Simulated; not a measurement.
# Au6Pb2, a composed functional: a self-consistent calculation at fixed positions

Program: an electronic-structure code (development build), plane waves with its own PAW datasets. The cell is a known structure type with other elements put in, at an estimated volume. It was generated, and needn't be a real material.

## Input

Lengths are in Å, energies in eV and positions fractional. Keys for the starting density, mixing and convergence are left out.

```yaml
crystal:
  lattice:
    - [0.0, 0.0, 6.802198]
    - [5.591307, -3.930255, 3.401099]
    - [5.591307, 3.930255, -3.401099]
  atoms:
    - { symbol: Au, position: [0.0, 0.5, 0.5] }
    - { symbol: Au, position: [0.5, 0.0, 0.5] }
    - { symbol: Au, position: [0.0, 0.0, 0.5] }
    - { symbol: Au, position: [0.5, 0.5, 0.0] }
    - { symbol: Au, position: [0.0, 0.5, 0.0] }
    - { symbol: Pb, position: [0.5, 0.0, 0.0] }
    - { symbol: Pb, position: [0.0, 0.0, 0.0] }
    - { symbol: Au, position: [0.5, 0.5, 0.5] }
kpoints:
  mp_grid: { grid: [2, 2, 2], shift: [0, 0, 0] }
magnetization:
  spin_polarized: false
scf:
  occupations: { method: fermi_dirac }
hamiltonian:
  pseudopotentials: { kind: paw }
  xc: { preset: r2scan0, exx: 0.324 }
basis:
  ecutwfc: 500
```

## Result

The hybrid ran on the mesh above. Its free energy and density were then corrected to a 4×3×3 mesh, by adding the change that an r2SCAN run showed between the two meshes.

- Free energy: -102782.8477 eV per cell, -12847.8560 eV per atom (its zero depends on the PAW datasets)
- Valence electrons: 142
- k-points at the start of the run: 5
- Spin: not polarised

Electrons near each atom are the smooth valence density's integral over a sphere (radii in Å: Au 1.40, Pb 1.40). The spheres may overlap, only waves up to 11 Å⁻¹ are summed, and the values aren't ionic charges.

| Atom | Electrons |
|---|---|
| Au 1 | 17.53 |
| Au 2 | 17.56 |
| Au 3 | 17.56 |
| Au 4 | 17.56 |
| Au 5 | 17.56 |
| Pb 6 | 11.73 |
| Pb 7 | 11.73 |
| Au 8 | 17.53 |

Long-wave Fourier components of the smooth valence density, as its integral over the cell times exp(-iG·r), in electrons:

| h k l | d, Å | Re | Im |
|---|---|---|---|
| 0 0 1 | 6.431 | -10.5 | 0.00 |
| 0 1 0 | 6.431 | -10.5 | 0.00 |
| 0 1 1 | 5.591 | -10.5 | 0.00 |
| 0 1 -1 | 3.930 | -9.84 | 0.00 |
| 2 1 -1 | 3.401 | -9.56 | 0.00 |
| 0 1 2 | 3.368 | -9.19 | 0.00 |
| 0 2 1 | 3.368 | -9.19 | 0.00 |
| 0 0 2 | 3.215 | 90.7 | 0.00 |
| 0 2 0 | 3.215 | 90.7 | 0.00 |
| 2 0 -1 | 3.006 | -8.87 | 0.00 |
| 2 1 0 | 3.006 | -8.87 | 0.00 |
| 2 1 -2 | 3.006 | -8.85 | 0.00 |
| 2 2 -1 | 3.006 | -8.85 | 0.00 |
| 2 2 0 | 2.906 | 82.9 | 0.00 |

This state isn't known to be the ground state.
